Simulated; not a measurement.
# Sc2Ge2K2S8, r2SCAN: a self-consistent calculation at fixed positions

Program: an electronic-structure code (development build), plane waves with its own PAW datasets. The cell is a known structure type with other elements put in, then strained and with its atoms displaced. It was generated, and needn't be a real material.

## Input

Lengths are in Å, energies in eV and positions fractional. Keys for the starting density, mixing and convergence are left out.

```yaml
crystal:
  lattice:
    - [6.14895, -0.000603, -0.009177]
    - [-0.000623, 6.359009, 4.7e-05]
    - [-2.566984, 0.000308, 7.841991]
  atoms:
    - { symbol: Sc, position: [0.237708, 0.485932, 0.551661] }
    - { symbol: Sc, position: [0.768989, 0.981009, 0.451086] }
    - { symbol: Ge, position: [0.778067, 0.525696, 0.684105] }
    - { symbol: Ge, position: [0.231214, 0.02656, 0.333351] }
    - { symbol: K, position: [0.277851, 0.504501, 0.061182] }
    - { symbol: K, position: [0.738447, 0.0055, 0.932328] }
    - { symbol: S, position: [0.579036, 0.523898, 0.841159] }
    - { symbol: S, position: [0.412448, 0.018423, 0.160629] }
    - { symbol: S, position: [0.020318, 0.763678, 0.713214] }
    - { symbol: S, position: [0.966193, 0.264091, 0.282182] }
    - { symbol: S, position: [0.977614, 0.246062, 0.702788] }
    - { symbol: S, position: [0.012076, 0.746219, 0.305283] }
    - { symbol: S, position: [0.574498, 0.58142, 0.430458] }
    - { symbol: S, position: [0.433565, 0.08357, 0.570427] }
kpoints:
  mp_grid: { grid: [3, 3, 3], shift: [0.0, 0.5, 0.0] }
magnetization:
  spin_polarized: false
scf:
  occupations: { method: cold, width: 0.1568 }
  lower_state_search: "off"
hamiltonian:
  pseudopotentials: { kind: paw }
  xc: r2scan
total_charge: 1
basis:
  ecutwfc: 500
```

## Result

- Free energy: -23241.2204 eV per cell, -1660.0872 eV per atom (its zero depends on the PAW datasets)
- Energy extrapolated to zero smearing: -23241.2232 eV per cell
- Valence electrons: 115
- k-points at the start of the run: 14
- Spin: not polarised

Electrons near each atom are the smooth valence density's integral over a sphere (radii in Å: Sc 1.40, Ge 1.40, K 1.40, S 1.32). The spheres may overlap, only waves up to 11 Å⁻¹ are summed, and the values aren't ionic charges.

| Atom | Electrons |
|---|---|
| Sc 1 | 9.34 |
| Sc 2 | 9.39 |
| Ge 3 | 14.06 |
| Ge 4 | 14.02 |
| K 5 | 7.82 |
| K 6 | 7.83 |
| S 7 | 5.52 |
| S 8 | 5.46 |
| S 9 | 5.52 |
| S 10 | 5.40 |
| S 11 | 5.45 |
| S 12 | 5.40 |
| S 13 | 5.48 |
| S 14 | 5.61 |

Long-wave Fourier components of the smooth valence density, as its integral over the cell times exp(-iG·r), in electrons:

| h k l | d, Å | Re | Im |
|---|---|---|---|
| 0 0 1 | 7.838 | -25.2 | 1.16 |
| 0 1 0 | 6.359 | -0.05 | 0.28 |
| 1 0 0 | 5.841 | 5.54 | 0.68 |
| 1 0 -1 | 5.596 | 16.8 | -0.08 |
| 0 1 1 | 4.938 | -3.33 | -24.0 |
| 0 1 -1 | 4.938 | 0.81 | 23.5 |
| 1 -1 0 | 4.302 | 5.30 | -0.82 |
| 1 1 0 | 4.301 | -4.50 | -0.48 |
| 1 -1 -1 | 4.201 | -4.77 | 7.82 |
| 1 1 -1 | 4.200 | 6.31 | 6.75 |
| 1 0 1 | 4.109 | -26.7 | 1.43 |
| 0 0 2 | 3.919 | -3.38 | 1.68 |
| 1 0 -2 | 3.860 | -9.63 | -2.58 |
| 1 -1 1 | 3.451 | -2.33 | 6.87 |

This state isn't known to be the ground state.
